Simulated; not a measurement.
# S4Fe3, PBEsol with spin-orbit coupling: a self-consistent calculation at fixed positions

Program: an electronic-structure code (development build), plane waves with its own PAW datasets. The cell is a known structure type with other elements put in, then strained and with its atoms displaced. It was generated, and needn't be a real material.

## Input

Lengths are in Å, energies in eV and positions fractional. Keys for the starting density, mixing and convergence are left out.

```yaml
crystal:
  lattice:
    - [-0.025151, 3.517774, 0.042544]
    - [5.631215, -1.800876, -0.151264]
    - [2.947004, -0.084847, -5.113202]
  atoms:
    - { symbol: S, position: [0.617651, 0.245797, 0.04006] }
    - { symbol: S, position: [0.380209, 0.761573, 0.972397] }
    - { symbol: S, position: [0.10729, 0.268994, 0.531895] }
    - { symbol: S, position: [0.86992, 0.710328, 0.458217] }
    - { symbol: Fe, position: [0.508359, 0.02112, 0.490201], spin: 4, spin_axis: [0.4993, -0.01438, -0.86631] }
    - { symbol: Fe, position: [0.729718, 0.505142, 0.245444], spin: 4, spin_axis: [0.4993, -0.01438, -0.86631] }
    - { symbol: Fe, position: [0.259957, 0.49584, 0.781313], spin: 4, spin_axis: [0.4993, -0.01438, -0.86631] }
kpoints:
  mp_grid: { grid: [5, 4, 4], shift: [0.5, 0.5, 0.5] }
magnetization:
  noncollinear: true
  spin_orbit: true
scf:
  occupations: { method: fermi_dirac, width: 0.0589 }
hamiltonian:
  pseudopotentials: { kind: paw_fr }
  xc: pbesol
basis:
  ecutwfc: 420
```

## Result

- Free energy: -16889.4167 eV per cell, -2412.7738 eV per atom (its zero depends on the PAW datasets)
- Energy extrapolated to zero smearing: -16889.3795 eV per cell
- Valence electrons: 72
- k-points at the start of the run: 80
- Spin: spinor wavefunctions
- Total spin moment of the cell: about (2.1, -2.6, -1.4) μB

Electrons near each atom are the smooth valence density's integral over a sphere (radii in Å: S 1.32, Fe 1.40). The spheres may overlap, only waves up to 11 Å⁻¹ are summed, and the values aren't ionic charges. The spin moments are the program's own, under a smooth weight round each atom that overlaps its neighbours', so an atom can show some of a neighbour's spin and they needn't add up to the total.

| Atom | Electrons | Spin moment (x, y, z), μB |
|---|---|---|
| S 1 | 5.48 | 0.02, -0.03, -0.01 |
| S 2 | 5.41 | 0.01, -0.02, -0.01 |
| S 3 | 5.52 | 0.03, -0.04, -0.02 |
| S 4 | 5.50 | 0.03, -0.03, -0.02 |
| Fe 5 | 16.02 | 1.24, -1.40, -0.79 |
| Fe 6 | 16.54 | 0.39, -0.43, -0.24 |
| Fe 7 | 16.15 | 0.38, -0.60, -0.34 |

Long-wave Fourier components of the smooth valence density, as its integral over the cell times exp(-iG·r), in electrons:

| h k l | d, Å | Re | Im |
|---|---|---|---|
| 0 0 1 | 5.043 | -10.7 | -1.74 |
| 0 1 1 | 5.012 | -14.1 | 1.63 |
| 0 1 0 | 4.803 | -15.1 | -1.86 |
| 1 -1 0 | 3.303 | -10.0 | -0.98 |
| 1 0 0 | 3.302 | -14.3 | 0.88 |
| 1 -1 -1 | 3.059 | 29.9 | 2.83 |
| 1 0 1 | 2.984 | 27.9 | -1.28 |
| 0 1 2 | 2.950 | 28.4 | -4.12 |
| 0 1 -1 | 2.822 | -12.9 | 1.89 |
| 0 2 1 | 2.806 | -10.3 | 3.12 |
| 1 0 -1 | 2.584 | -16.9 | -3.94 |
| 1 -2 -1 | 2.576 | -3.59 | -1.05 |
| 1 -1 1 | 2.538 | -15.4 | 2.37 |
| 1 1 1 | 2.530 | -3.90 | 0.24 |

This state isn't known to be the ground state.
